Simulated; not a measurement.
# Sb4Dy4Ni4, PBE: a self-consistent calculation at fixed positions

Program: an electronic-structure code (development build), plane waves with its own PAW datasets. The cell is a known structure type with other elements put in, at an estimated volume. It was generated, and needn't be a real material.

## Input

Lengths are in Å, energies in eV and positions fractional. Keys for the starting density, mixing and convergence are left out.

```yaml
crystal:
  lattice:
    - [7.052288, 0.0, 0.0]
    - [0.0, 4.438988, 0.0]
    - [0.0, 0.0, 8.145217]
  atoms:
    - { symbol: Sb, position: [0.2584, 0.25, 0.109] }
    - { symbol: Sb, position: [0.2416, 0.75, 0.609] }
    - { symbol: Sb, position: [0.7584, 0.25, 0.391] }
    - { symbol: Sb, position: [0.7416, 0.75, 0.891] }
    - { symbol: Dy, position: [0.5201, 0.25, 0.6983] }
    - { symbol: Dy, position: [0.9799, 0.75, 0.1983] }
    - { symbol: Dy, position: [0.0201, 0.25, 0.8017] }
    - { symbol: Dy, position: [0.4799, 0.75, 0.3017] }
    - { symbol: Ni, position: [0.6549, 0.25, 0.068] }
    - { symbol: Ni, position: [0.8451, 0.75, 0.568] }
    - { symbol: Ni, position: [0.1549, 0.25, 0.432] }
    - { symbol: Ni, position: [0.3451, 0.75, 0.932] }
kpoints:
  mp_grid: { grid: [3, 4, 3], shift: [0.0, 0.5, 0.0] }
magnetization:
  spin_polarized: false
scf:
  occupations: { method: cold, width: 0.1078 }
  lower_state_search: "off"
hamiltonian:
  pseudopotentials: { kind: paw }
  xc: pbe
basis:
  ecutwfc: 420
```

## Result

- Free energy: -91710.5201 eV per cell, -7642.5433 eV per atom (its zero depends on the PAW datasets)
- Energy extrapolated to zero smearing: -91710.5661 eV per cell
- Valence electrons: 212
- k-points at the start of the run: 8
- Spin: not polarised

Electrons near each atom are the smooth valence density's integral over a sphere (radii in Å: Sb 1.40, Dy 1.40, Ni 1.38). The spheres may overlap, only waves up to 11 Å⁻¹ are summed, and the values aren't ionic charges.

| Atom | Electrons |
|---|---|
| Sb 1 | 13.30 |
| Sb 2 | 13.30 |
| Sb 3 | 13.30 |
| Sb 4 | 13.30 |
| Dy 5 | 17.95 |
| Dy 6 | 17.95 |
| Dy 7 | 17.95 |
| Dy 8 | 17.95 |
| Ni 9 | 17.44 |
| Ni 10 | 17.44 |
| Ni 11 | 17.44 |
| Ni 12 | 17.44 |

Long-wave Fourier components of the smooth valence density, as the integral over the cell of the density times exp(-iG·r), in electrons:

| h k l | d, Å | Re | Im |
|---|---|---|---|
| 1 0 1 | 5.332 | -14.1 | 0.00 |
| 1 0 -1 | 5.332 | -14.1 | 0.00 |
| 0 0 2 | 4.073 | 0.92 | 0.00 |
| 0 1 1 | 3.898 | 3.87 | 0.00 |
| 0 1 -1 | 3.898 | -3.87 | 0.00 |
| 1 0 2 | 3.527 | 1.36 | 0.00 |
| 1 0 -2 | 3.527 | -1.36 | 0.00 |
| 2 0 0 | 3.526 | -7.02 | 0.00 |
| 1 1 1 | 3.411 | 10.9 | 0.00 |
| 1 1 -1 | 3.411 | 10.9 | 0.00 |
| 1 -1 1 | 3.411 | -10.9 | 0.00 |
| 1 -1 -1 | 3.411 | -10.9 | 0.00 |
| 2 0 1 | 3.236 | -6.58 | 0.00 |
| 2 0 -1 | 3.236 | 6.58 | 0.00 |

This state isn't known to be the ground state. Spin polarisation was switched off, and a magnetic state may lie much lower.
